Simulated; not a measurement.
# Sn2F5, PBE: a self-consistent calculation at fixed positions

Program: an electronic-structure code (development build), plane waves with its own PAW datasets. The cell is a crystal's, with a point defect. It was generated, and needn't be a real material.

## Input

Lengths are in Å, energies in eV and positions fractional. Keys for the starting density, mixing and convergence are left out.

```yaml
crystal:
  lattice:
    - [-0.110227, 4.092328, 4.290298]
    - [4.319736, -0.132861, 4.312932]
    - [4.270361, 4.065588, -0.083486]
  atoms:
    - { symbol: Sn, position: [0.98435, 0.015143, 0.986281] }
    - { symbol: Sn, position: [0.531601, 0.485575, 0.513806] }
    - { symbol: F, position: [0.694613, 0.240914, 0.306823] }
    - { symbol: F, position: [0.289421, 0.722822, 0.274646] }
    - { symbol: F, position: [0.292247, 0.727645, 0.717057] }
    - { symbol: F, position: [0.675877, 0.287421, 0.731316] }
    - { symbol: F, position: [0.734177, 0.775815, 0.303523] }
kpoints:
  mp_grid: { grid: [4, 4, 4], shift: [0.5, 0.5, 0.5] }
magnetization:
  spin_polarized: false
scf:
  occupations: { method: fermi_dirac, width: 0.0295 }
  lower_state_search: "off"
hamiltonian:
  pseudopotentials: { kind: paw }
  xc: pbe
total_charge: -1
basis:
  ecutwfc: 420
```

## Result

- Free energy: -16081.2682 eV per cell, -2297.3240 eV per atom (its zero depends on the PAW datasets)
- Energy extrapolated to zero smearing: -16081.2682 eV per cell
- Valence electrons: 64
- k-points at the start of the run: 32
- Spin: not polarised

Electrons near each atom are the smooth valence density's integral over a sphere (radii in Å: Sn 1.40, F 0.96). The spheres may overlap, only waves up to 11 Å⁻¹ are summed, and the values aren't ionic charges.

| Atom | Electrons |
|---|---|
| Sn 1 | 12.08 |
| Sn 2 | 14.43 |
| F 3 | 6.74 |
| F 4 | 6.73 |
| F 5 | 6.76 |
| F 6 | 7.18 |
| F 7 | 6.72 |

Long-wave Fourier components of the smooth valence density, as its integral over the cell times exp(-iG·r), in electrons:

| h k l | d, Å | Re | Im |
|---|---|---|---|
| 0 1 0 | 5.019 | -2.03 | 4.41 |
| 1 0 0 | 4.980 | -8.83 | 8.72 |
| 0 0 1 | 4.938 | -7.44 | -3.90 |
| 1 1 1 | 4.811 | -1.14 | 8.46 |
| 0 1 1 | 4.348 | 26.7 | -3.99 |
| 1 1 0 | 4.342 | 38.5 | 1.99 |
| 1 0 1 | 4.142 | 27.2 | -3.70 |
| 1 0 -1 | 3.095 | 13.0 | -2.96 |
| 1 -1 0 | 3.057 | 1.63 | 0.03 |
| 1 2 1 | 3.050 | 11.7 | 0.55 |
| 0 1 -1 | 3.036 | 10.7 | 0.91 |
| 2 1 1 | 2.960 | 11.8 | -0.27 |
| 1 1 2 | 2.944 | -0.71 | -4.64 |
| 1 -1 -1 | 2.642 | -0.80 | 5.86 |

This state isn't known to be the ground state.
